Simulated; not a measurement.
# Rh2LuSi2, a composed functional: a self-consistent calculation at fixed positions

Program: an electronic-structure code (development build), plane waves with its own PAW datasets. The cell is strained, with displaced atoms. It was generated, and needn't be a real material.

## Input

Lengths are in Å, energies in eV and positions fractional. Keys for the starting density, mixing and convergence are left out.

```yaml
crystal:
  lattice:
    - [-0.014985, 4.019182, 0.012792]
    - [3.951335, -0.014985, 0.023954]
    - [1.938622, 1.986316, -4.940426]
  atoms:
    - { symbol: Rh, position: [0.718533, 0.223316, 0.474924] }
    - { symbol: Rh, position: [0.278185, 0.742588, 0.441711] }
    - { symbol: Lu, position: [0.043547, 0.979759, 0.998013] }
    - { symbol: Si, position: [0.399473, 0.286774, 0.236136] }
    - { symbol: Si, position: [0.564379, 0.579938, 0.696929] }
kpoints:
  mp_grid: { grid: [3, 3, 3], shift: [0, 0, 0] }
magnetization:
  spin_polarized: false
scf:
  occupations: { method: methfessel_paxton, width: 0.0725 }
hamiltonian:
  pseudopotentials: { kind: paw }
  xc: { exchange: pbe, correlation: pbe, exx: { coeff: 0.191 } }
basis:
  ecutwfc: 420
```

## Result

The hybrid ran on the mesh above. Its free energy and density were then corrected to a 5×5×4 mesh, by adding the change that a PBE run showed between the two meshes.

- Free energy: -28814.3428 eV per cell, -5762.8686 eV per atom (its zero depends on the PAW datasets)
- Valence electrons: 67
- k-points at the start of the run: 14
- Spin: not polarised

Electrons near each atom are the smooth valence density's integral over a sphere (radii in Å: Rh 1.40, Lu 1.40, Si 1.40). The spheres may overlap, only waves up to 11 Å⁻¹ are summed, and the values aren't ionic charges.

| Atom | Electrons |
|---|---|
| Rh 1 | 16.93 |
| Rh 2 | 17.04 |
| Lu 3 | 22.87 |
| Si 4 | 4.66 |
| Si 5 | 4.40 |

Long-wave Fourier components of the smooth valence density, as its integral over the cell times exp(-iG·r), in electrons:

| h k l | d, Å | Re | Im |
|---|---|---|---|
| 0 0 1 | 4.958 | -6.68 | -7.20 |
| 1 0 0 | 3.733 | 10.6 | -5.64 |
| 1 0 1 | 3.716 | 19.3 | -4.85 |
| 0 1 0 | 3.686 | 18.5 | 1.69 |
| 0 1 1 | 3.655 | 17.9 | 1.56 |
| 1 -1 0 | 2.828 | -3.39 | -5.05 |
| 1 1 1 | 2.807 | -1.19 | -8.43 |
| 1 0 -1 | 2.561 | 20.8 | -5.78 |
| 0 1 -1 | 2.550 | 13.4 | 2.49 |
| 1 0 2 | 2.545 | 16.3 | -3.07 |
| 0 1 2 | 2.520 | 13.5 | 1.42 |
| 0 0 2 | 2.479 | 29.1 | 8.62 |
| 1 -1 1 | 2.461 | 30.7 | -2.68 |
| 1 1 0 | 2.457 | 31.8 | -0.14 |

This state isn't known to be the ground state.
